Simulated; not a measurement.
# LaCsNb2O7, r2SCAN +U: a self-consistent calculation at fixed positions

Program: an electronic-structure code (development build), plane waves with its own PAW datasets. The cell matches entry 2004917 of the Crystallography Open Database, at 1.046 times its volume per atom.

## Input

Lengths are in Å, energies in eV and positions fractional. Keys for the starting density, mixing and convergence are left out.

```yaml
crystal:
  lattice:
    - [3.96747042, 0.0, 0.0]
    - [0.0, 3.96747042, 0.0]
    - [0.0, 0.0, 11.32982854]
  atoms:
    - { symbol: La, position: [0.0, 0.0, 0.0] }
    - { symbol: Cs, position: [0.0, 0.0, 0.5] }
    - { symbol: Nb, position: [0.5, 0.5, 0.20139] }
    - { symbol: Nb, position: [0.5, 0.5, 0.79861] }
    - { symbol: O, position: [0.0, 0.5, 0.1634] }
    - { symbol: O, position: [0.5, 0.0, 0.1634] }
    - { symbol: O, position: [0.0, 0.5, 0.8366] }
    - { symbol: O, position: [0.5, 0.0, 0.8366] }
    - { symbol: O, position: [0.5, 0.5, 0.3569] }
    - { symbol: O, position: [0.5, 0.5, 0.6431] }
    - { symbol: O, position: [0.5, 0.5, 0.0] }
kpoints:
  mp_grid: { grid: [5, 5, 2], shift: [0.0, 0.0, 0.0] }
magnetization:
  spin_polarized: false
scf:
  occupations: { method: gaussian, width: 0.0214 }
  lower_state_search: "off"
hamiltonian:
  pseudopotentials: { kind: paw }
  xc: r2scan
  hubbard: { projectors: atomic, sites: [{ species: Nb, l: d, u_eff: 2.97 }] }
basis:
  ecutwfc: 500
```

## Result

- Free energy: -25066.4728 eV per cell, -2278.7703 eV per atom (its zero depends on the PAW datasets)
- Energy extrapolated to zero smearing: -25066.4728 eV per cell
- Valence electrons: 88
- k-points at the start of the run: 12
- Spin: not polarised

Electrons near each atom are the smooth valence density's integral over a sphere (radii in Å: La 1.40, Cs 1.40, Nb 1.40, O 0.95). The spheres may overlap, only waves up to 11 Å⁻¹ are summed, and the values aren't ionic charges.

| Atom | Electrons |
|---|---|
| La 1 | 8.03 |
| Cs 2 | 6.68 |
| Nb 3 | 12.07 |
| Nb 4 | 12.07 |
| O 5 | 5.79 |
| O 6 | 5.79 |
| O 7 | 5.79 |
| O 8 | 5.79 |
| O 9 | 5.75 |
| O 10 | 5.75 |
| O 11 | 5.70 |

Eigenvalues of the Hubbard occupation matrices (for one spin):

- Nb 3 4d: 0.38 0.51 0.51 0.57 0.62
- Nb 4 4d: 0.38 0.51 0.51 0.57 0.62

Long-wave Fourier components of the smooth valence density, as its integral over the cell times exp(-iG·r), in electrons:

| h k l | d, Å | Re | Im |
|---|---|---|---|
| 0 0 1 | 11.330 | 20.0 | 0.00 |
| 0 0 2 | 5.665 | -9.94 | 0.00 |
| 0 1 0 | 3.967 | -22.1 | 0.00 |
| 1 0 0 | 3.967 | -22.1 | 0.00 |
| 0 0 3 | 3.777 | -17.6 | 0.00 |
| 0 1 1 | 3.744 | -2.49 | 0.00 |
| 0 1 -1 | 3.744 | -2.49 | 0.00 |
| 1 0 1 | 3.744 | -2.49 | 0.00 |
| 1 0 -1 | 3.744 | -2.49 | 0.00 |
| 0 1 2 | 3.250 | 17.0 | 0.00 |
| 0 1 -2 | 3.250 | 17.0 | 0.00 |
| 1 0 2 | 3.250 | 17.0 | 0.00 |
| 1 0 -2 | 3.250 | 17.0 | 0.00 |
| 0 0 4 | 2.833 | -2.89 | 0.00 |

This state isn't known to be the ground state.
